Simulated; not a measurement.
# Sr2HgBr6, r2SCAN: a self-consistent calculation at fixed positions

Program: an electronic-structure code (development build), plane waves with its own PAW datasets. The cell is a crystal's, with a point defect. It was generated, and needn't be a real material.

## Input

Lengths are in Å, energies in eV and positions fractional. Keys for the starting density, mixing and convergence are left out.

```yaml
crystal:
  lattice:
    - [5.75851, -0.073742, -5.649294]
    - [-0.04791, 5.693078, 0.025833]
    - [5.769073, -0.022077, 5.659857]
  atoms:
    - { symbol: Sr, position: [0.021518, 0.000119, 0.00108] }
    - { symbol: Sr, position: [0.49642, 0.99221, 0.492788] }
    - { symbol: Hg, position: [0.993796, 0.510702, 0.504052] }
    - { symbol: Br, position: [0.251795, 0.505268, 0.752666] }
    - { symbol: Br, position: [0.747163, 0.500469, 0.240129] }
    - { symbol: Br, position: [0.006921, 0.011869, 0.496374] }
    - { symbol: Br, position: [0.504374, 0.992252, 0.99912] }
    - { symbol: Br, position: [0.240555, 0.486438, 0.26728] }
    - { symbol: Br, position: [0.750318, 0.489634, 0.733696] }
kpoints:
  mp_grid: { grid: [3, 3, 3], shift: [0.0, 0.5, 0.5] }
magnetization:
  spin_polarized: false
scf:
  occupations: { method: fermi_dirac, width: 0.0298 }
  lower_state_search: "off"
hamiltonian:
  pseudopotentials: { kind: paw }
  xc: r2scan
basis:
  ecutwfc: 500
```

## Result

- Free energy: -37706.8933 eV per cell, -4189.6548 eV per atom (its zero depends on the PAW datasets)
- Energy extrapolated to zero smearing: -37706.8933 eV per cell
- Valence electrons: 82
- k-points at the start of the run: 14
- Spin: not polarised

Electrons near each atom are the smooth valence density's integral over a sphere (radii in Å: Sr 1.40, Hg 1.40, Br 1.40). The spheres may overlap, only waves up to 11 Å⁻¹ are summed, and the values aren't ionic charges.

| Atom | Electrons |
|---|---|
| Sr 1 | 7.76 |
| Sr 2 | 7.76 |
| Hg 3 | 18.43 |
| Br 4 | 6.03 |
| Br 5 | 6.02 |
| Br 6 | 6.08 |
| Br 7 | 6.02 |
| Br 8 | 6.04 |
| Br 9 | 6.04 |

Long-wave Fourier components of the smooth valence density, as its integral over the cell times exp(-iG·r), in electrons:

| h k l | d, Å | Re | Im |
|---|---|---|---|
| 0 0 1 | 8.080 | -19.1 | -0.08 |
| 1 0 0 | 8.064 | 18.4 | -0.67 |
| 1 0 1 | 5.763 | -14.2 | -0.54 |
| 0 1 0 | 5.692 | -14.0 | 0.73 |
| 1 0 -1 | 5.654 | -14.3 | -1.10 |
| 1 -1 0 | 4.691 | -16.4 | -1.89 |
| 0 1 -1 | 4.665 | 17.1 | 0.13 |
| 0 1 1 | 4.642 | 16.5 | -1.55 |
| 1 1 0 | 4.611 | -16.3 | -1.65 |
| 1 -1 1 | 4.084 | 18.0 | -0.26 |
| 0 0 2 | 4.040 | 18.4 | -0.42 |
| 2 0 0 | 4.032 | 17.9 | -1.32 |
| 1 -1 -1 | 4.030 | 18.0 | 1.51 |
| 1 1 1 | 4.016 | 17.9 | 0.14 |

This state isn't known to be the ground state.
